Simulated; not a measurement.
# Ba2I2F2, r2SCAN: a self-consistent calculation at fixed positions

Program: an electronic-structure code (development build), plane waves with its own PAW datasets. The cell is a known structure type with other elements put in, at an estimated volume, with no exact symmetry. It was generated, and needn't be a real material.

## Input

Lengths are in Å, energies in eV and positions fractional. Keys for the starting density, mixing and convergence are left out.

```yaml
crystal:
  lattice:
    - [4.59515313, 0.04050286, -0.03814957]
    - [0.04050286, 4.59916892, -0.02499551]
    - [-0.06526544, -0.04276219, 8.07862335]
  atoms:
    - { symbol: Ba, position: [0.228622, 0.263904, 0.173932] }
    - { symbol: Ba, position: [0.713708, 0.715262, 0.832227] }
    - { symbol: I, position: [0.265705, 0.257028, 0.663412] }
    - { symbol: I, position: [0.7774, 0.788675, 0.344073] }
    - { symbol: F, position: [0.728436, 0.247078, 9.0e-05] }
    - { symbol: F, position: [0.253764, 0.779756, 0.016123] }
kpoints:
  mp_grid: { grid: [4, 4, 3], shift: [0.5, 0.0, 0.0] }
magnetization:
  spin_polarized: false
scf:
  occupations: { method: fermi_dirac }
  lower_state_search: "off"
hamiltonian:
  pseudopotentials: { kind: paw }
  xc: r2scan
basis:
  ecutwfc: 500
```

## Result

- Free energy: -28617.5600 eV per cell, -4769.5933 eV per atom (its zero depends on the PAW datasets)
- Energy extrapolated to zero smearing: -28617.5600 eV per cell
- Valence electrons: 68
- k-points at the start of the run: 24
- Spin: not polarised

Electrons near each atom are the smooth valence density's integral over a sphere (radii in Å: Ba 1.40, I 1.40, F 0.96). The spheres may overlap, only waves up to 11 Å⁻¹ are summed, and the values aren't ionic charges.

| Atom | Electrons |
|---|---|
| Ba 1 | 7.35 |
| Ba 2 | 7.35 |
| I 3 | 15.19 |
| I 4 | 15.19 |
| F 5 | 6.74 |
| F 6 | 6.74 |

Long-wave Fourier components of the smooth valence density, as the integral over the cell of the density times exp(-iG·r), in electrons:

| h k l | d, Å | Re | Im |
|---|---|---|---|
| 0 0 1 | 8.078 | 4.65 | -0.47 |
| 0 1 0 | 4.598 | 2.15 | -0.61 |
| 1 0 0 | 4.594 | -0.60 | -0.29 |
| 0 0 2 | 4.039 | -3.96 | -0.54 |
| 1 0 -1 | 4.022 | -13.2 | 4.17 |
| 0 1 -1 | 4.014 | -13.3 | 3.36 |
| 0 1 1 | 3.978 | 11.6 | -3.98 |
| 1 0 1 | 3.966 | 9.51 | -4.77 |
| 1 1 0 | 3.279 | -16.9 | 3.75 |
| 1 -1 0 | 3.222 | 17.7 | -0.55 |
| 1 1 -1 | 3.058 | 15.1 | -3.12 |
| 1 0 -2 | 3.058 | 24.5 | -0.25 |
| 0 1 -2 | 3.050 | 24.1 | -1.04 |
| 0 1 2 | 3.019 | -21.8 | 3.12 |

This state isn't known to be the ground state.
